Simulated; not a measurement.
# S8B4Ba2, a composed functional: a self-consistent calculation at fixed positions

Program: an electronic-structure code (development build), plane waves with its own PAW datasets. The cell is disordered. It was generated, and needn't be a real material.

## Input

Lengths are in Å, energies in eV and positions fractional. Keys for the starting density, mixing and convergence are left out.

```yaml
crystal:
  lattice:
    - [6.167576, -0.84895, 0.764029]
    - [-0.407603, 6.81305, 1.020457]
    - [1.758023, -1.244587, 7.127565]
  atoms:
    - { symbol: S, position: [0.37525, 0.330818, 0.434198] }
    - { symbol: S, position: [0.695964, 0.609762, 0.308755] }
    - { symbol: B, position: [0.777504, 0.292764, 0.225444] }
    - { symbol: B, position: [0.157897, 0.719337, 0.061997] }
    - { symbol: B, position: [0.147415, 0.358423, 0.010923] }
    - { symbol: B, position: [0.738716, 0.294844, 0.747139] }
    - { symbol: S, position: [0.227463, 0.624028, 0.338566] }
    - { symbol: S, position: [0.36362, 0.066185, 0.77654] }
    - { symbol: Ba, position: [0.951954, 0.002013, 0.428632] }
    - { symbol: Ba, position: [0.666757, 0.921606, 0.005988] }
    - { symbol: S, position: [0.509342, 0.399531, 0.058917] }
    - { symbol: S, position: [0.646622, 0.597466, 0.677079] }
    - { symbol: S, position: [0.310577, 0.726485, 0.639846] }
    - { symbol: S, position: [0.937812, 0.542595, 0.888146] }
kpoints:
  mp_grid: { grid: [3, 3, 3], shift: [0.5, 0.5, 0.5] }
magnetization:
  spin_polarized: false
scf:
  occupations: { method: fermi_dirac, width: 0.0536 }
  lower_state_search: "off"
hamiltonian:
  pseudopotentials: { kind: paw }
  xc: { exchange: b88, correlation: pbe }
basis:
  ecutwfc: 420
```

## Result

- Free energy: -19805.2224 eV per cell, -1414.6587 eV per atom (its zero depends on the PAW datasets)
- Energy extrapolated to zero smearing: -19805.1790 eV per cell
- Valence electrons: 80
- k-points at the start of the run: 14
- Spin: not polarised

Electrons near each atom are the smooth valence density's integral over a sphere (radii in Å: S 1.32, B 1.15, Ba 1.40). The spheres may overlap, only waves up to 11 Å⁻¹ are summed, and the values aren't ionic charges.

| Atom | Electrons |
|---|---|
| S 1 | 5.10 |
| S 2 | 5.17 |
| B 3 | 2.19 |
| B 4 | 2.14 |
| B 5 | 2.11 |
| B 6 | 2.20 |
| S 7 | 5.13 |
| S 8 | 5.03 |
| Ba 9 | 7.35 |
| Ba 10 | 7.35 |
| S 11 | 5.14 |
| S 12 | 5.10 |
| S 13 | 5.05 |
| S 14 | 5.15 |

Long-wave Fourier components of the smooth valence density, as the integral over the cell of the density times exp(-iG·r), in electrons:

| h k l | d, Å | Re | Im |
|---|---|---|---|
| 0 0 1 | 6.910 | 0.69 | -0.90 |
| 0 1 0 | 6.793 | -8.21 | 5.79 |
| 1 0 0 | 5.737 | -6.27 | 3.23 |
| 1 0 1 | 5.537 | -1.29 | 2.63 |
| 0 1 1 | 4.918 | -1.76 | 1.14 |
| 1 -1 0 | 4.810 | 3.51 | -1.07 |
| 0 1 -1 | 4.774 | 0.04 | -4.41 |
| 1 -1 1 | 4.627 | -3.98 | -7.28 |
| 1 1 0 | 4.053 | 3.16 | 2.82 |
| 1 1 1 | 4.020 | -3.45 | -4.27 |
| 1 0 -1 | 3.779 | -2.78 | 7.90 |
| 1 0 2 | 3.610 | 2.57 | 6.59 |
| 1 -1 -1 | 3.501 | -10.8 | 5.69 |
| 0 0 2 | 3.455 | 2.30 | 4.89 |

This state isn't known to be the ground state.
